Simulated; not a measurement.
# Gd2Sn2Sb2, a composed functional: a self-consistent calculation at fixed positions

Program: an electronic-structure code (development build), plane waves with its own PAW datasets. The cell is a known structure type with other elements put in, then strained and with its atoms displaced. It was generated, and needn't be a real material.

## Input

Lengths are in Å, energies in eV and positions fractional. Keys for the starting density, mixing and convergence are left out.

```yaml
crystal:
  lattice:
    - [2.080018, 3.637803, -0.014061]
    - [-2.104261, 3.651799, -0.017493]
    - [0.010367, -0.055035, 12.580438]
  atoms:
    - { symbol: Gd, position: [0.350162, 0.329662, 0.702328] }
    - { symbol: Gd, position: [0.672818, 0.643131, 0.195888] }
    - { symbol: Sn, position: [0.978164, 0.005144, 0.997345] }
    - { symbol: Sn, position: [0.988111, 0.021389, 0.49624] }
    - { symbol: Sb, position: [0.313473, 0.330452, 0.383519] }
    - { symbol: Sb, position: [0.655339, 0.665102, 0.900673] }
kpoints:
  mp_grid: { grid: [5, 5, 2], shift: [0.0, 0.5, 0.0] }
magnetization:
  spin_polarized: false
scf:
  occupations: { method: gaussian, width: 0.0125 }
  lower_state_search: "off"
hamiltonian:
  pseudopotentials: { kind: paw }
  xc: { exchange: { pbe: 0.64, rpbe: 0.36 }, correlation: pbe }
basis:
  ecutwfc: 420
```

## Result

- Free energy: -43688.6494 eV per cell, -7281.4416 eV per atom (its zero depends on the PAW datasets)
- Energy extrapolated to zero smearing: -43688.6490 eV per cell
- Valence electrons: 94
- k-points at the start of the run: 26
- Spin: not polarised

Electrons near each atom are the smooth valence density's integral over a sphere (radii in Å: Gd 1.40, Sn 1.40, Sb 1.40). The spheres may overlap, only waves up to 11 Å⁻¹ are summed, and the values aren't ionic charges.

| Atom | Electrons |
|---|---|
| Gd 1 | 15.76 |
| Gd 2 | 15.78 |
| Sn 3 | 12.39 |
| Sn 4 | 12.28 |
| Sb 5 | 13.24 |
| Sb 6 | 13.30 |

Long-wave Fourier components of the smooth valence density, as its integral over the cell times exp(-iG·r), in electrons:

| h k l | d, Å | Re | Im |
|---|---|---|---|
| 0 0 1 | 12.580 | 1.63 | -1.10 |
| 0 0 2 | 6.290 | 4.88 | 7.73 |
| 0 0 3 | 4.193 | 2.31 | 0.06 |
| 1 1 0 | 3.645 | -1.98 | -0.95 |
| 0 1 0 | 3.639 | -4.76 | -2.84 |
| 1 0 0 | 3.619 | -3.75 | 1.98 |
| 1 1 -1 | 3.509 | 10.9 | -19.7 |
| 0 1 -1 | 3.501 | -8.88 | 18.8 |
| 1 1 1 | 3.493 | -8.81 | -17.1 |
| 0 1 1 | 3.491 | 6.45 | 22.2 |
| 1 0 -1 | 3.480 | -9.39 | 22.5 |
| 1 0 1 | 3.475 | 6.39 | 18.1 |
| 1 1 -2 | 3.166 | 22.5 | 1.54 |
| 0 1 -2 | 3.158 | 24.1 | 2.55 |

This state isn't known to be the ground state.
